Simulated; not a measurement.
# GeI3Mn, r2SCAN: a self-consistent calculation at fixed positions

Program: an electronic-structure code (development build), plane waves with its own PAW datasets. The cell is a known structure type with other elements put in, at an estimated volume. It was generated, and needn't be a real material.

## Input

Lengths are in Å, energies in eV and positions fractional. Keys for the starting density, mixing and convergence are left out.

```yaml
crystal:
  lattice:
    - [6.268142, 0.0, 0.0]
    - [0.0, 6.268142, 0.0]
    - [0.0, 0.0, 6.268142]
  atoms:
    - { symbol: Ge, position: [0.5, 0.5, 0.5] }
    - { symbol: I, position: [0.0, 0.5, 0.5] }
    - { symbol: I, position: [0.5, 0.0, 0.5] }
    - { symbol: I, position: [0.5, 0.5, 0.0] }
    - { symbol: Mn, position: [0.0, 0.0, 0.0] }
kpoints:
  mp_grid: { grid: [3, 3, 3], shift: [0.0, 0.0, 0.0] }
magnetization:
  spin_polarized: false
scf:
  occupations: { method: fermi_dirac }
  lower_state_search: "off"
hamiltonian:
  pseudopotentials: { kind: paw }
  xc: r2scan
basis:
  ecutwfc: 500
```

## Result

- Free energy: -30784.1408 eV per cell, -6156.8282 eV per atom (its zero depends on the PAW datasets)
- Energy extrapolated to zero smearing: -30783.9419 eV per cell
- Valence electrons: 80
- k-points at the start of the run: 4
- Spin: not polarised

Electrons near each atom are the smooth valence density's integral over a sphere (radii in Å: Ge 1.40, I 1.40, Mn 1.40). The spheres may overlap, only waves up to 11 Å⁻¹ are summed, and the values aren't ionic charges.

| Atom | Electrons |
|---|---|
| Ge 1 | 12.24 |
| I 2 | 15.04 |
| I 3 | 15.04 |
| I 4 | 15.04 |
| Mn 5 | 13.56 |

Long-wave Fourier components of the smooth valence density, as its integral over the cell times exp(-iG·r), in electrons:

| h k l | d, Å | Re | Im |
|---|---|---|---|
| 0 0 1 | 6.268 | -14.0 | 0.00 |
| 0 1 0 | 6.268 | -14.0 | 0.00 |
| 1 0 0 | 6.268 | -14.0 | 0.00 |
| 0 1 1 | 4.432 | 10.3 | 0.00 |
| 0 1 -1 | 4.432 | 10.3 | 0.00 |
| 1 0 1 | 4.432 | 10.3 | 0.00 |
| 1 0 -1 | 4.432 | 10.3 | 0.00 |
| 1 1 0 | 4.432 | 10.3 | 0.00 |
| 1 -1 0 | 4.432 | 10.3 | 0.00 |
| 1 1 1 | 3.619 | 35.9 | 0.00 |
| 1 1 -1 | 3.619 | 35.9 | 0.00 |
| 1 -1 1 | 3.619 | 35.9 | 0.00 |
| 1 -1 -1 | 3.619 | 35.9 | 0.00 |
| 0 0 2 | 3.134 | 51.8 | 0.00 |

This state isn't known to be the ground state.
